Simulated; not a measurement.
# I2O4Sr2Bi2, a composed functional: a self-consistent calculation at fixed positions

Program: an electronic-structure code (development build), plane waves with its own PAW datasets. The cell matches entry 1533335 of the Crystallography Open Database, at 0.978 times its volume per atom.

## Input

Lengths are in Å, energies in eV and positions fractional. Keys for the starting density, mixing and convergence are left out.

```yaml
crystal:
  lattice:
    - [5.82809, 0.0, 0.0]
    - [2.914045, -6.716252, 0.0]
    - [0.0, 0.0, -5.693114]
  atoms:
    - { symbol: I, position: [0.7445, 0.511, 0.75] }
    - { symbol: I, position: [0.2555, 0.489, 0.25] }
    - { symbol: O, position: [0.247, 0.0, 0.0] }
    - { symbol: O, position: [0.753, 0.0, 0.5] }
    - { symbol: O, position: [0.753, 0.0, 0.0] }
    - { symbol: O, position: [0.247, 0.0, 0.5] }
    - { symbol: Sr, position: [0.405, 0.19, 0.75] }
    - { symbol: Sr, position: [0.595, 0.81, 0.25] }
    - { symbol: Bi, position: [0.0739, 0.8522, 0.75] }
    - { symbol: Bi, position: [0.9261, 0.1478, 0.25] }
kpoints:
  mp_grid: { grid: [2, 2, 2], shift: [0, 0, 0] }
magnetization:
  spin_polarized: false
scf:
  occupations: { method: fermi_dirac }
hamiltonian:
  pseudopotentials: { kind: paw }
  xc: { preset: r2scan0, exx: 0.26 }
basis:
  ecutwfc: 500
```

## Result

The hybrid ran on the mesh above. Its free energy and density were then corrected to a 4×3×3 mesh, by adding the change that an r2SCAN run showed between the two meshes.

- Free energy: -49264.6538 eV per cell, -4926.4654 eV per atom (its zero depends on the PAW datasets)
- Valence electrons: 108
- k-points at the start of the run: 6
- Spin: not polarised

Electrons near each atom are the smooth valence density's integral over a sphere (radii in Å: I 1.40, O 0.95, Sr 1.40, Bi 1.40). The spheres may overlap, only waves up to 11 Å⁻¹ are summed, and the values aren't ionic charges.

| Atom | Electrons |
|---|---|
| I 1 | 15.18 |
| I 2 | 15.18 |
| O 3 | 5.72 |
| O 4 | 5.72 |
| O 5 | 5.72 |
| O 6 | 5.72 |
| Sr 7 | 8.12 |
| Sr 8 | 8.12 |
| Bi 9 | 12.67 |
| Bi 10 | 12.67 |

Long-wave Fourier components of the smooth valence density, as its integral over the cell times exp(-iG·r), in electrons:

| h k l | d, Å | Re | Im |
|---|---|---|---|
| 0 1 0 | 6.716 | 14.2 | 0.00 |
| 1 0 0 | 5.346 | 8.03 | 0.00 |
| 1 1 0 | 5.346 | 8.03 | 0.00 |
| 0 1 1 | 4.343 | -6.53 | 0.00 |
| 0 1 -1 | 4.343 | 6.53 | 0.00 |
| 1 0 1 | 3.897 | -9.00 | 0.00 |
| 1 0 -1 | 3.897 | 9.00 | 0.00 |
| 1 1 1 | 3.897 | 9.00 | 0.00 |
| 1 1 -1 | 3.897 | -9.00 | 0.00 |
| 1 2 0 | 3.551 | 8.17 | 0.00 |
| 1 -1 0 | 3.551 | 8.17 | 0.00 |
| 0 2 0 | 3.358 | 28.8 | 0.00 |
| 1 2 1 | 3.013 | -45.0 | 0.00 |
| 1 2 -1 | 3.013 | 45.0 | 0.00 |

This state isn't known to be the ground state.
